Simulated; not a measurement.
# C2OH6, a composed functional: a self-consistent calculation at fixed positions

Program: an electronic-structure code (development build), plane waves with its own PAW datasets. The system is an isolated atom, molecule or cluster in a periodic box.

## Input

Lengths are in Å, energies in eV and positions fractional. Keys for the starting density, mixing and convergence are left out.

```yaml
crystal:
  lattice:
    - [11.254427, 0.0, 0.0]
    - [0.0, 11.348378, 0.0]
    - [0.0, 0.0, 11.595934]
  atoms:
    - { symbol: C, position: [0.491582951, 0.549167403, 0.493611345] }
    - { symbol: C, position: [0.546165487, 0.440951281, 0.432681916] }
    - { symbol: O, position: [0.390307297, 0.502386307, 0.567846047] }
    - { symbol: H, position: [0.457666666, 0.612923956, 0.438395444] }
    - { symbol: H, position: [0.562518361, 0.592003724, 0.547164008] }
    - { symbol: H, position: [0.58211936, 0.387076044, 0.492061574] }
    - { symbol: H, position: [0.480629617, 0.39839056, 0.385354036] }
    - { symbol: H, position: [0.609692703, 0.479091732, 0.37881252] }
    - { symbol: H, position: [0.434692866, 0.460304852, 0.62118748] }
kpoints:
  mp_grid: { grid: [1, 1, 1], shift: [0, 0, 0] }
magnetization:
  spin_polarized: false
scf:
  occupations: { method: cold, width: 0.0617 }
hamiltonian:
  pseudopotentials: { kind: paw }
  xc: { preset: r2scan0, exx: 0.22 }
basis:
  ecutwfc: 500
```

## Result

- Free energy: -1167.0303 eV per cell, -129.6700 eV per atom (its zero depends on the PAW datasets)
- Valence electrons: 20
- k-points at the start of the run: 1
- Spin: not polarised

Electrons near each atom are the smooth valence density's integral over a sphere (radii in Å: C 1.06, O 0.95, H 0.66). The spheres may overlap, only waves up to 11 Å⁻¹ are summed, and the values aren't ionic charges.

| Atom | Electrons |
|---|---|
| C 1 | 4.57 |
| C 2 | 4.84 |
| O 3 | 5.94 |
| H 4 | 0.96 |
| H 5 | 0.86 |
| H 6 | 1.00 |
| H 7 | 0.95 |
| H 8 | 0.94 |
| H 9 | 1.18 |

Long-wave Fourier components of the smooth valence density, as its integral over the cell times exp(-iG·r), in electrons:

| h k l | d, Å | Re | Im |
|---|---|---|---|
| 0 0 1 | 11.596 | -17.7 | -0.06 |
| 0 1 0 | 11.348 | -18.1 | -0.53 |
| 1 0 0 | 11.254 | -17.2 | -2.30 |
| 0 1 1 | 8.111 | 15.1 | 0.03 |
| 0 1 -1 | 8.111 | 16.9 | 0.50 |
| 1 0 1 | 8.076 | 17.7 | 2.51 |
| 1 0 -1 | 8.076 | 12.8 | 1.59 |
| 1 1 0 | 7.991 | 16.2 | 2.81 |
| 1 -1 0 | 7.991 | 14.8 | 1.99 |
| 1 1 1 | 6.580 | -16.0 | -2.80 |
| 1 1 -1 | 6.580 | -12.8 | -1.83 |
| 1 -1 1 | 6.580 | -16.3 | -1.85 |
| 1 -1 -1 | 6.580 | -9.94 | -2.12 |
| 0 0 2 | 5.798 | 12.0 | -0.22 |

This state isn't known to be the ground state.
